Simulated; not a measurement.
# KIn3B2S8, a composed functional: a self-consistent calculation at fixed positions

Program: an electronic-structure code (development build), plane waves with its own PAW datasets. The cell is a known structure type with other elements put in, then strained and with its atoms displaced. It was generated, and needn't be a real material.

## Input

Lengths are in Å, energies in eV and positions fractional. Keys for the starting density, mixing and convergence are left out.

```yaml
crystal:
  lattice:
    - [3.861191, 6.667962, -0.175935]
    - [-3.760431, 6.609788, -0.000179]
    - [-0.141537, -0.081883, 6.296309]
  atoms:
    - { symbol: K, position: [0.008549, 0.017488, 0.529831] }
    - { symbol: In, position: [0.477286, 0.518825, 0.02725] }
    - { symbol: In, position: [0.973141, 0.519953, 0.02879] }
    - { symbol: In, position: [0.503937, 0.997389, 0.986695] }
    - { symbol: B, position: [0.665672, 0.680136, 0.599015] }
    - { symbol: B, position: [0.34446, 0.322828, 0.391244] }
    - { symbol: S, position: [0.664908, 0.665851, 0.254556] }
    - { symbol: S, position: [0.343002, 0.336669, 0.775501] }
    - { symbol: S, position: [0.823761, 0.352838, 0.759826] }
    - { symbol: S, position: [0.810908, 0.824632, 0.755558] }
    - { symbol: S, position: [0.368476, 0.823403, 0.772153] }
    - { symbol: S, position: [0.172607, 0.632711, 0.243086] }
    - { symbol: S, position: [0.679656, 0.158398, 0.242749] }
    - { symbol: S, position: [0.179311, 0.191841, 0.246146] }
kpoints:
  mp_grid: { grid: [3, 3, 3], shift: [0.5, 0.5, 0.5] }
magnetization:
  spin_polarized: false
scf:
  occupations: { method: fermi_dirac, width: 0.0227 }
  lower_state_search: "off"
hamiltonian:
  pseudopotentials: { kind: paw }
  xc:
    exchange: { pbe: { weight: 1.0, kappa: 1.065, mu: 0.2623 } }
    correlation: lda
basis:
  ecutwfc: 420
```

## Result

- Free energy: -26414.7145 eV per cell, -1886.7653 eV per atom (its zero depends on the PAW datasets)
- Energy extrapolated to zero smearing: -26414.7145 eV per cell
- Valence electrons: 102
- k-points at the start of the run: 14
- Spin: not polarised

Electrons near each atom are the smooth valence density's integral over a sphere (radii in Å: K 1.40, In 1.40, B 1.15, S 1.32). The spheres may overlap, only waves up to 11 Å⁻¹ are summed, and the values aren't ionic charges.

| Atom | Electrons |
|---|---|
| K 1 | 8.00 |
| In 2 | 11.40 |
| In 3 | 11.47 |
| In 4 | 11.45 |
| B 5 | 2.30 |
| B 6 | 2.22 |
| S 7 | 5.40 |
| S 8 | 5.30 |
| S 9 | 5.28 |
| S 10 | 5.38 |
| S 11 | 5.41 |
| S 12 | 5.40 |
| S 13 | 5.25 |
| S 14 | 5.36 |

Long-wave Fourier components of the smooth valence density, as its integral over the cell times exp(-iG·r), in electrons:

| h k l | d, Å | Re | Im |
|---|---|---|---|
| 1 0 0 | 6.646 | -8.48 | 1.47 |
| 1 1 0 | 6.637 | -9.25 | -1.16 |
| 0 1 0 | 6.565 | -8.07 | 1.72 |
| 0 0 1 | 6.290 | 24.0 | -1.65 |
| 1 0 -1 | 4.693 | -12.3 | 0.97 |
| 1 1 -1 | 4.625 | -18.6 | 0.70 |
| 0 1 1 | 4.602 | -17.8 | 8.51 |
| 1 1 1 | 4.508 | -10.8 | 1.84 |
| 0 1 -1 | 4.483 | -11.8 | -2.84 |
| 1 0 1 | 4.454 | -18.4 | -1.08 |
| 2 1 0 | 3.850 | 1.12 | -3.48 |
| 1 -1 0 | 3.808 | 0.65 | 2.56 |
| 1 2 0 | 3.802 | 0.85 | -2.53 |
| 2 1 -1 | 3.352 | -17.2 | -6.49 |

This state isn't known to be the ground state.
